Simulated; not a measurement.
# Sc10Fe20, PBEsol: a self-consistent calculation at fixed positions

Program: an electronic-structure code (development build), plane waves with its own PAW datasets. The cell is a slab in vacuum. It was generated, and needn't be a real material.

## Input

Lengths are in Å, energies in eV and positions fractional. Keys for the starting density, mixing and convergence are left out.

```yaml
crystal:
  lattice:
    - [4.945419, 0.0, 0.0]
    - [-2.504144, -4.255124, 0.0]
    - [0.0, 0.0, 30.330796]
  atoms:
    - { symbol: Sc, position: [0.151698, 0.82965, 0.060205] }
    - { symbol: Sc, position: [0.468395, 0.520068, 0.194183] }
    - { symbol: Sc, position: [0.787018, 0.196615, 0.327347] }
    - { symbol: Sc, position: [0.140437, 0.865639, 0.463226] }
    - { symbol: Sc, position: [0.477995, 0.541339, 0.588888] }
    - { symbol: Sc, position: [0.844905, 0.204949, 0.023087] }
    - { symbol: Sc, position: [0.13234, 0.857735, 0.159245] }
    - { symbol: Sc, position: [0.480587, 0.527777, 0.291348] }
    - { symbol: Sc, position: [0.802813, 0.205955, 0.426394] }
    - { symbol: Sc, position: [0.13925, 0.872917, 0.557621] }
    - { symbol: Fe, position: [0.469362, 0.510301, 0.044348] }
    - { symbol: Fe, position: [0.793853, 0.205153, 0.172658] }
    - { symbol: Fe, position: [0.134035, 0.875923, 0.30783] }
    - { symbol: Fe, position: [0.489806, 0.528979, 0.441106] }
    - { symbol: Fe, position: [0.801659, 0.22281, 0.573258] }
    - { symbol: Fe, position: [0.120339, 0.35233, 0.112188] }
    - { symbol: Fe, position: [0.500567, 0.048462, 0.238017] }
    - { symbol: Fe, position: [0.803521, 0.688109, 0.377025] }
    - { symbol: Fe, position: [0.114173, 0.390156, 0.508477] }
    - { symbol: Fe, position: [0.446653, 0.056078, 0.644633] }
    - { symbol: Fe, position: [0.642015, 0.355801, 0.105359] }
    - { symbol: Fe, position: [0.942451, 0.012911, 0.244467] }
    - { symbol: Fe, position: [0.318646, 0.71885, 0.373858] }
    - { symbol: Fe, position: [0.643668, 0.389313, 0.506678] }
    - { symbol: Fe, position: [0.982896, 0.05802, 0.644675] }
    - { symbol: Fe, position: [0.633189, 0.844916, 0.108484] }
    - { symbol: Fe, position: [0.963422, 0.537108, 0.244489] }
    - { symbol: Fe, position: [0.291526, 0.184778, 0.377267] }
    - { symbol: Fe, position: [0.616998, 0.857833, 0.511694] }
    - { symbol: Fe, position: [0.950568, 0.525166, 0.644394] }
kpoints:
  mp_grid: { grid: [4, 4, 1], shift: [0.0, 0.0, 0.0] }
magnetization:
  spin_polarized: false
scf:
  occupations: { method: fermi_dirac }
  lower_state_search: "off"
hamiltonian:
  pseudopotentials: { kind: paw }
  xc: pbesol
basis:
  ecutwfc: 420
```

## Result

- Free energy: -110087.1144 eV per cell, -3669.5705 eV per atom (its zero depends on the PAW datasets)
- Energy extrapolated to zero smearing: -110086.1199 eV per cell
- Valence electrons: 430
- k-points at the start of the run: 10
- Spin: not polarised

Electrons near each atom are the smooth valence density's integral over a sphere (radii in Å: Sc 1.40, Fe 1.40). The spheres may overlap, only waves up to 11 Å⁻¹ are summed, and the values aren't ionic charges.

| Atom | Electrons |
|---|---|
| Sc 1 | 9.65 |
| Sc 2 | 9.68 |
| Sc 3 | 9.68 |
| Sc 4 | 9.73 |
| Sc 5 | 9.63 |
| Sc 6 | 9.48 |
| Sc 7 | 9.66 |
| Sc 8 | 9.69 |
| Sc 9 | 9.68 |
| Sc 10 | 9.70 |
| Fe 11 | 15.72 |
| Fe 12 | 16.03 |
| Fe 13 | 15.96 |
| Fe 14 | 15.98 |
| Fe 15 | 15.93 |
| Fe 16 | 16.03 |
| Fe 17 | 16.03 |
| Fe 18 | 15.99 |
| Fe 19 | 16.05 |
| Fe 20 | 15.60 |
| Fe 21 | 16.03 |
| Fe 22 | 16.01 |
| Fe 23 | 15.93 |
| Fe 24 | 16.11 |
| Fe 25 | 15.59 |
| Fe 26 | 15.97 |
| Fe 27 | 15.99 |
| Fe 28 | 15.98 |
| Fe 29 | 16.02 |
| Fe 30 | 15.59 |

Long-wave Fourier components of the smooth valence density, as the integral over the cell of the density times exp(-iG·r), in electrons:

| h k l | d, Å | Re | Im |
|---|---|---|---|
| 0 0 1 | 30.331 | -101 | -146 |
| 0 0 2 | 15.165 | 31.3 | -83.8 |
| 0 0 3 | 10.110 | -1.84 | -2.42 |
| 0 0 4 | 7.583 | -34.1 | -27.0 |
| 0 0 5 | 6.066 | -8.30 | -37.6 |
| 0 0 6 | 5.055 | 1.65 | -3.71 |
| 0 0 7 | 4.333 | -59.4 | 40.3 |
| 1 -1 0 | 4.290 | -13.8 | 3.08 |
| 1 0 0 | 4.262 | 0.81 | 23.9 |
| 0 1 0 | 4.255 | -6.33 | -19.5 |
| 1 -1 1 | 4.247 | 1.95 | 8.17 |
| 1 -1 -1 | 4.247 | 5.50 | 17.5 |
| 1 0 1 | 4.221 | -1.51 | 8.43 |
| 1 0 -1 | 4.221 | -6.33 | -3.88 |

This state isn't known to be the ground state. Spin polarisation was switched off, and a magnetic state may lie much lower.
